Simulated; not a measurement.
# Ca2H2Br2, r2SCAN: a self-consistent calculation at fixed positions

Program: an electronic-structure code (development build), plane waves with its own PAW datasets. The cell is strained, with displaced atoms. It was generated, and needn't be a real material.

## Input

Lengths are in Å, energies in eV and positions fractional. Keys for the starting density, mixing and convergence are left out.

```yaml
crystal:
  lattice:
    - [3.879333, 0.006177, 0.003963]
    - [0.006177, 3.933193, -0.04497]
    - [0.008127, -0.092212, 7.743512]
  atoms:
    - { symbol: Ca, position: [0.989288, 0.490196, 0.136842] }
    - { symbol: Ca, position: [0.508831, 0.97128, 0.878621] }
    - { symbol: H, position: [0.028642, 0.004157, 0.990036] }
    - { symbol: H, position: [0.479782, 0.45888, 0.020176] }
    - { symbol: Br, position: [0.977678, 0.535925, 0.677494] }
    - { symbol: Br, position: [0.510269, 0.014823, 0.332184] }
kpoints:
  mp_grid: { grid: [5, 5, 3], shift: [0.5, 0.5, 0.5] }
magnetization:
  spin_polarized: false
scf:
  occupations: { method: fermi_dirac }
  lower_state_search: "off"
hamiltonian:
  pseudopotentials: { kind: paw }
  xc: r2scan
basis:
  ecutwfc: 500
```

## Result

- Free energy: -9269.5214 eV per cell, -1544.9202 eV per atom (its zero depends on the PAW datasets)
- Energy extrapolated to zero smearing: -9269.5214 eV per cell
- Valence electrons: 36
- k-points at the start of the run: 38
- Spin: not polarised

Electrons near each atom are the smooth valence density's integral over a sphere (radii in Å: Ca 1.40, H 0.66, Br 1.40). The spheres may overlap, only waves up to 11 Å⁻¹ are summed, and the values aren't ionic charges.

| Atom | Electrons |
|---|---|
| Ca 1 | 8.44 |
| Ca 2 | 8.47 |
| H 3 | 0.72 |
| H 4 | 0.72 |
| Br 5 | 6.12 |
| Br 6 | 6.11 |

Long-wave Fourier components of the smooth valence density, as its integral over the cell times exp(-iG·r), in electrons:

| h k l | d, Å | Re | Im |
|---|---|---|---|
| 0 0 1 | 7.742 | 8.33 | -0.47 |
| 0 1 0 | 3.932 | 0.03 | 1.10 |
| 1 0 0 | 3.879 | -0.04 | 1.41 |
| 0 0 2 | 3.871 | -3.53 | 0.22 |
| 0 1 -1 | 3.539 | 2.39 | -2.50 |
| 0 1 1 | 3.473 | -1.99 | 2.77 |
| 1 0 1 | 3.471 | -0.42 | -2.42 |
| 1 0 -1 | 3.465 | -0.05 | 2.24 |
| 0 1 -2 | 2.791 | 1.97 | -15.1 |
| 1 1 0 | 2.766 | -13.6 | -0.60 |
| 1 -1 0 | 2.757 | -13.3 | 0.04 |
| 1 0 2 | 2.743 | -1.05 | -14.5 |
| 1 0 -2 | 2.737 | -1.39 | 13.3 |
| 0 1 2 | 2.727 | 0.55 | 13.9 |

This state isn't known to be the ground state.
